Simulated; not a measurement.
# GaNb4S8, r2SCAN: a self-consistent calculation at fixed positions

Program: an electronic-structure code (development build), plane waves with its own PAW datasets. The cell is a slab in vacuum. It was generated, and needn't be a real material.

## Input

Lengths are in Å, energies in eV and positions fractional. Keys for the starting density, mixing and convergence are left out.

```yaml
crystal:
  lattice:
    - [7.167312, 0.0, 0.0]
    - [3.570002, 6.202309, 0.0]
    - [0.0, 0.0, 21.67453476]
  atoms:
    - { symbol: Ga, position: [0.106055, 0.181734, 0.49830598] }
    - { symbol: Nb, position: [0.632025, 0.612212, 0.39307192] }
    - { symbol: Nb, position: [0.61883, 0.235305, 0.39216528] }
    - { symbol: Nb, position: [0.248878, 0.657793, 0.39343521] }
    - { symbol: Nb, position: [0.820395, 0.820128, 0.53658619] }
    - { symbol: S, position: [0.646006, 0.655906, 0.5993109] }
    - { symbol: S, position: [0.665555, 0.193818, 0.59959995] }
    - { symbol: S, position: [0.167983, 0.680818, 0.5983008] }
    - { symbol: S, position: [0.495332, 0.485969, 0.47194475] }
    - { symbol: S, position: [0.984135, 0.99283, 0.45847548] }
    - { symbol: S, position: [0.998541, 0.512285, 0.46084] }
    - { symbol: S, position: [0.541378, 0.997784, 0.44642539] }
    - { symbol: S, position: [0.195323, 0.160463, 0.60783472] }
kpoints:
  mp_grid: { grid: [3, 3, 1], shift: [0.5, 0.0, 0.0] }
magnetization:
  spin_polarized: false
scf:
  occupations: { method: fermi_dirac }
  lower_state_search: "off"
hamiltonian:
  pseudopotentials: { kind: paw }
  xc: r2scan
efield:
  axis: 3
  dipole_correction: true
  amplitude: -0.187
basis:
  ecutwfc: 500
```

## Result

- Free energy: -29286.9533 eV per cell, -2252.8426 eV per atom (its zero depends on the PAW datasets)
- Energy extrapolated to zero smearing: -29286.6921 eV per cell
- Valence electrons: 113
- k-points at the start of the run: 5
- Spin: not polarised

Electrons near each atom are the smooth valence density's integral over a sphere (radii in Å: Ga 1.40, Nb 1.40, S 1.32). The spheres may overlap, only waves up to 11 Å⁻¹ are summed, and the values aren't ionic charges.

| Atom | Electrons |
|---|---|
| Ga 1 | 12.15 |
| Nb 2 | 11.33 |
| Nb 3 | 11.40 |
| Nb 4 | 11.36 |
| Nb 5 | 10.99 |
| S 6 | 4.99 |
| S 7 | 4.90 |
| S 8 | 4.95 |
| S 9 | 5.58 |
| S 10 | 5.52 |
| S 11 | 5.42 |
| S 12 | 5.42 |
| S 13 | 4.89 |

Long-wave Fourier components of the smooth valence density, as the integral over the cell of the density times exp(-iG·r), in electrons:

| h k l | d, Å | Re | Im |
|---|---|---|---|
| 0 0 1 | 21.674 | -97.1 | -12.8 |
| 0 0 2 | 10.837 | 57.7 | 19.7 |
| 0 0 3 | 7.225 | -13.9 | -18.6 |
| 1 0 0 | 6.212 | -3.10 | 7.82 |
| 0 1 0 | 6.202 | -4.54 | 4.41 |
| 1 1 0 | 6.200 | 8.18 | 2.76 |
| 1 0 1 | 5.971 | 0.99 | 3.16 |
| 1 0 -1 | 5.971 | -2.05 | -16.5 |
| 0 1 1 | 5.963 | 3.07 | 5.10 |
| 0 1 -1 | 5.963 | 0.70 | -11.5 |
| 1 1 1 | 5.961 | -3.18 | -12.1 |
| 1 1 -1 | 5.961 | -6.19 | 8.42 |
| 0 0 4 | 5.419 | -16.2 | 11.3 |
| 1 0 2 | 5.389 | 7.74 | -11.3 |

This state isn't known to be the ground state.
